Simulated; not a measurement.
# Te4As4Ca2, a composed functional: a self-consistent calculation at fixed positions

Program: an electronic-structure code (development build), plane waves with its own PAW datasets. The cell is a known structure type with other elements put in, at an estimated volume. It was generated, and needn't be a real material.

## Input

Lengths are in Å, energies in eV and positions fractional. Keys for the starting density, mixing and convergence are left out.

```yaml
crystal:
  lattice:
    - [4.289557, 0.0, 0.0]
    - [-2.144778, 3.714869, 0.0]
    - [0.0, 0.0, 18.330043]
  atoms:
    - { symbol: Te, position: [0.33333, 0.66667, 0.17198] }
    - { symbol: Te, position: [0.66667, 0.33333, 0.67198] }
    - { symbol: Te, position: [0.33333, 0.66667, 0.32802] }
    - { symbol: Te, position: [0.66667, 0.33333, 0.82802] }
    - { symbol: As, position: [0.33333, 0.66667, 0.60362] }
    - { symbol: As, position: [0.66667, 0.33333, 0.10362] }
    - { symbol: As, position: [0.33333, 0.66667, 0.89638] }
    - { symbol: As, position: [0.66667, 0.33333, 0.39638] }
    - { symbol: Ca, position: [0.0, 0.0, 0.0] }
    - { symbol: Ca, position: [0.0, 0.0, 0.5] }
kpoints:
  mp_grid: { grid: [3, 3, 1], shift: [0, 0, 0] }
magnetization:
  spin_polarized: false
scf:
  occupations: { method: fermi_dirac }
hamiltonian:
  pseudopotentials: { kind: paw }
  xc:
    exchange: pbe
    correlation: pbe
    exx: { coeff: 0.238, omega: 0.131 }
basis:
  ecutwfc: 420
```

## Result

The hybrid ran on the mesh above. Its free energy and density were then corrected to a 5×5×1 mesh, by adding the change that a PBE run showed between the two meshes.

- Free energy: -50998.4082 eV per cell, -5099.8408 eV per atom (its zero depends on the PAW datasets)
- Valence electrons: 144
- k-points at the start of the run: 3
- Spin: not polarised

Electrons near each atom are the smooth valence density's integral over a sphere (radii in Å: Te 1.40, As 1.40, Ca 1.40). The spheres may overlap, only waves up to 11 Å⁻¹ are summed, and the values aren't ionic charges.

| Atom | Electrons |
|---|---|
| Te 1 | 14.02 |
| Te 2 | 14.02 |
| Te 3 | 14.02 |
| Te 4 | 14.02 |
| As 5 | 13.97 |
| As 6 | 13.97 |
| As 7 | 13.97 |
| As 8 | 13.97 |
| Ca 9 | 8.36 |
| Ca 10 | 8.36 |

Long-wave Fourier components of the smooth valence density, as its integral over the cell times exp(-iG·r), in electrons:

| h k l | d, Å | Re | Im |
|---|---|---|---|
| 0 0 2 | 9.165 | 0.18 | 0.00 |
| 0 0 4 | 4.582 | -46.6 | 0.00 |
| 0 1 0 | 3.715 | -31.6 | 0.00 |
| 1 0 0 | 3.715 | -31.6 | 0.00 |
| 1 -1 0 | 3.715 | -31.6 | 0.00 |
| 0 1 1 | 3.641 | 9.44 | 0.00 |
| 0 1 -1 | 3.641 | -9.44 | 0.00 |
| 1 0 1 | 3.641 | -9.44 | 0.00 |
| 1 0 -1 | 3.641 | 9.44 | 0.00 |
| 1 -1 1 | 3.641 | 9.44 | 0.00 |
| 1 -1 -1 | 3.641 | -9.44 | 0.00 |
| 0 1 2 | 3.443 | 18.0 | 0.00 |
| 0 1 -2 | 3.443 | 18.0 | 0.00 |
| 1 0 2 | 3.443 | 18.0 | 0.00 |

This state isn't known to be the ground state.
